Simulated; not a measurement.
# V2C2, a composed functional: a self-consistent calculation at fixed positions

Program: an electronic-structure code (development build), plane waves with its own PAW datasets. The cell is a known structure type with other elements put in, then strained and with its atoms displaced. It was generated, and needn't be a real material.

## Input

Lengths are in Å, energies in eV and positions fractional. Keys for the starting density, mixing and convergence are left out.

```yaml
crystal:
  lattice:
    - [2.964585, -0.01906, 0.017812]
    - [-1.498799, 2.541764, -0.013115]
    - [0.028926, -0.007892, 4.867066]
  atoms:
    - { symbol: V, position: [0.32983, 0.659933, 0.002049], spin: 2.0 }
    - { symbol: V, position: [0.659686, 0.351786, 0.50075], spin: -2.0 }
    - { symbol: C, position: [0.327338, 0.673955, 0.365725], spin: 0.0 }
    - { symbol: C, position: [0.675502, 0.345595, 0.885021], spin: 0.0 }
kpoints:
  mp_grid: { grid: [4, 4, 2], shift: [0, 0, 0] }
magnetization:
  spin_polarized: true
scf:
  occupations: { method: fermi_dirac, width: 0.1132 }
hamiltonian:
  pseudopotentials: { kind: paw }
  xc:
    exchange: hjs_pbesol
    correlation: pbesol
    exx: { coeff: 0.203, omega: 0.18 }
basis:
  ecutwfc: 420
```

## Result

The hybrid ran on the mesh above. Its free energy and density were then corrected to a 7×7×4 mesh, by adding the change that a PBEsol run showed between the two meshes.

- Free energy: -6274.9550 eV per cell, -1568.7388 eV per atom (its zero depends on the PAW datasets)
- Valence electrons: 34
- k-points at the start of the run: 20
- Spin: collinear
- Total spin moment of the cell: about -0.3 μB

Electrons near each atom are the smooth valence density's integral over a sphere (radii in Å: V 1.40, C 1.06). The spheres may overlap, only waves up to 11 Å⁻¹ are summed, and the values aren't ionic charges. The spin moments are the program's own, from other spheres that don't overlap.

| Atom | Electrons | Spin moment, μB |
|---|---|---|
| V 1 | 14.13 | -0.09 |
| V 2 | 13.80 | -0.15 |
| C 3 | 4.54 | 0.01 |
| C 4 | 4.54 | 0.01 |

Long-wave Fourier components of the smooth valence density, as the integral over the cell of the density times exp(-iG·r), in electrons:

| h k l | d, Å | Re | Im |
|---|---|---|---|
| 0 0 1 | 4.867 | 0.29 | -0.38 |
| 1 -1 0 | 2.573 | -8.34 | -0.53 |
| 1 0 0 | 2.544 | -9.28 | -0.24 |
| 0 1 0 | 2.532 | -10.3 | 0.45 |
| 0 0 2 | 2.433 | 14.0 | 3.57 |
| 1 -1 1 | 2.286 | 1.34 | 10.0 |
| 1 -1 -1 | 2.263 | -2.91 | 9.53 |
| 1 0 1 | 2.263 | -1.89 | -8.96 |
| 0 1 -1 | 2.249 | -1.93 | 8.68 |
| 1 0 -1 | 2.247 | 2.48 | -9.13 |
| 0 1 1 | 2.243 | 2.27 | 8.61 |
| 1 -1 2 | 1.778 | -3.98 | -1.37 |
| 1 0 2 | 1.766 | -5.02 | -0.69 |
| 1 -1 -2 | 1.757 | -4.17 | 0.38 |

This state isn't known to be the ground state. The atoms' spin moments are those before the correction to the finer mesh.
